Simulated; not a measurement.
# Al14Lu7Ge14, a composed functional: a self-consistent calculation at fixed positions

Program: an electronic-structure code (development build), plane waves with its own PAW datasets. The cell is a slab in vacuum. It was generated, and needn't be a real material.

## Input

Lengths are in Å, energies in eV and positions fractional. Keys for the starting density, mixing and convergence are left out.

```yaml
crystal:
  lattice:
    - [4.097539, 0.0, 0.0]
    - [-2.119607, 3.500841, 0.0]
    - [0.0, 0.0, 58.059872]
  atoms:
    - { symbol: Al, position: [0.332881, 0.678016, 0.015987] }
    - { symbol: Al, position: [0.342266, 0.675633, 0.128853] }
    - { symbol: Al, position: [0.386431, 0.672394, 0.241477] }
    - { symbol: Al, position: [0.388505, 0.673949, 0.355856] }
    - { symbol: Al, position: [0.38395, 0.695099, 0.470051] }
    - { symbol: Al, position: [0.436527, 0.710796, 0.581467] }
    - { symbol: Al, position: [0.433993, 0.72214, 0.695034] }
    - { symbol: Al, position: [0.693825, 0.342894, 0.094814] }
    - { symbol: Al, position: [0.708158, 0.346651, 0.208917] }
    - { symbol: Al, position: [0.702324, 0.326001, 0.324309] }
    - { symbol: Al, position: [0.727623, 0.377427, 0.438707] }
    - { symbol: Al, position: [0.731417, 0.35398, 0.552053] }
    - { symbol: Al, position: [0.790377, 0.378863, 0.662992] }
    - { symbol: Al, position: [0.790135, 0.388148, 0.777806] }
    - { symbol: Lu, position: [0.042101, 0.027525, 0.056497] }
    - { symbol: Lu, position: [0.026435, 0.013805, 0.168202] }
    - { symbol: Lu, position: [0.052705, 0.017433, 0.283306] }
    - { symbol: Lu, position: [0.074098, 0.015793, 0.395754] }
    - { symbol: Lu, position: [0.109922, 0.032869, 0.509594] }
    - { symbol: Lu, position: [0.089674, 0.010879, 0.622539] }
    - { symbol: Lu, position: [0.101846, 0.042869, 0.73633] }
    - { symbol: Ge, position: [0.337908, 0.662332, 0.085994] }
    - { symbol: Ge, position: [0.377307, 0.678484, 0.197826] }
    - { symbol: Ge, position: [0.374416, 0.672157, 0.311453] }
    - { symbol: Ge, position: [0.392968, 0.677791, 0.426159] }
    - { symbol: Ge, position: [0.43828, 0.699303, 0.538089] }
    - { symbol: Ge, position: [0.424089, 0.683378, 0.651832] }
    - { symbol: Ge, position: [0.471683, 0.715664, 0.763791] }
    - { symbol: Ge, position: [0.668749, 0.315351, 0.027835] }
    - { symbol: Ge, position: [0.672409, 0.334, 0.143121] }
    - { symbol: Ge, position: [0.705174, 0.342909, 0.253969] }
    - { symbol: Ge, position: [0.723564, 0.340279, 0.367309] }
    - { symbol: Ge, position: [0.732612, 0.362579, 0.480839] }
    - { symbol: Ge, position: [0.765219, 0.369338, 0.595928] }
    - { symbol: Ge, position: [0.785216, 0.367119, 0.706958] }
kpoints:
  mp_grid: { grid: [5, 5, 1], shift: [0.5, 0.0, 0.0] }
magnetization:
  spin_polarized: false
scf:
  occupations: { method: fermi_dirac, width: 0.0836 }
  lower_state_search: "off"
hamiltonian:
  pseudopotentials: { kind: paw }
  xc:
    exchange: { pbe: { weight: 1.0, kappa: 0.469, mu: 0.2684 } }
    correlation: pbe
basis:
  ecutwfc: 420
```

## Result

- Free energy: -171294.4656 eV per cell, -4894.1276 eV per atom (its zero depends on the PAW datasets)
- Energy extrapolated to zero smearing: -171294.3264 eV per cell
- Valence electrons: 413
- k-points at the start of the run: 13
- Spin: not polarised

Electrons near each atom are the smooth valence density's integral over a sphere (radii in Å: Al 1.40, Lu 1.40, Ge 1.40). The spheres may overlap, only waves up to 11 Å⁻¹ are summed, and the values aren't ionic charges.

| Atom | Electrons |
|---|---|
| Al 1 | 2.13 |
| Al 2 | 2.26 |
| Al 3 | 2.28 |
| Al 4 | 2.32 |
| Al 5 | 2.36 |
| Al 6 | 2.28 |
| Al 7 | 2.32 |
| Al 8 | 2.31 |
| Al 9 | 2.30 |
| Al 10 | 2.31 |
| Al 11 | 2.33 |
| Al 12 | 2.28 |
| Al 13 | 2.33 |
| Al 14 | 2.05 |
| Lu 15 | 22.92 |
| Lu 16 | 22.96 |
| Lu 17 | 22.88 |
| Lu 18 | 22.87 |
| Lu 19 | 22.91 |
| Lu 20 | 22.93 |
| Lu 21 | 22.90 |
| Ge 22 | 13.43 |
| Ge 23 | 13.36 |
| Ge 24 | 13.36 |
| Ge 25 | 13.33 |
| Ge 26 | 13.35 |
| Ge 27 | 13.39 |
| Ge 28 | 13.23 |
| Ge 29 | 13.26 |
| Ge 30 | 13.35 |
| Ge 31 | 13.32 |
| Ge 32 | 13.41 |
| Ge 33 | 13.44 |
| Ge 34 | 13.36 |
| Ge 35 | 13.36 |

Long-wave Fourier components of the smooth valence density, as its integral over the cell times exp(-iG·r), in electrons:

| h k l | d, Å | Re | Im |
|---|---|---|---|
| 0 0 1 | 58.060 | -80.4 | -61.3 |
| 0 0 2 | 29.030 | -21.9 | -80.6 |
| 0 0 3 | 19.353 | 20.7 | -51.9 |
| 0 0 4 | 14.515 | 20.3 | -12.1 |
| 0 0 5 | 11.612 | -5.67 | 0.42 |
| 0 0 6 | 9.677 | -19.1 | -19.0 |
| 0 0 7 | 8.294 | -7.02 | -51.6 |
| 0 0 8 | 7.258 | 36.7 | -64.9 |
| 0 0 9 | 6.451 | -117 | 49.4 |
| 0 0 10 | 5.806 | 3.88 | 2.40 |
| 0 0 11 | 5.278 | 6.64 | 10.2 |
| 0 0 12 | 4.838 | 1.17 | 5.03 |
| 0 0 13 | 4.466 | 6.12 | 3.83 |
| 0 0 14 | 4.147 | -2.10 | -6.44 |

This state isn't known to be the ground state.
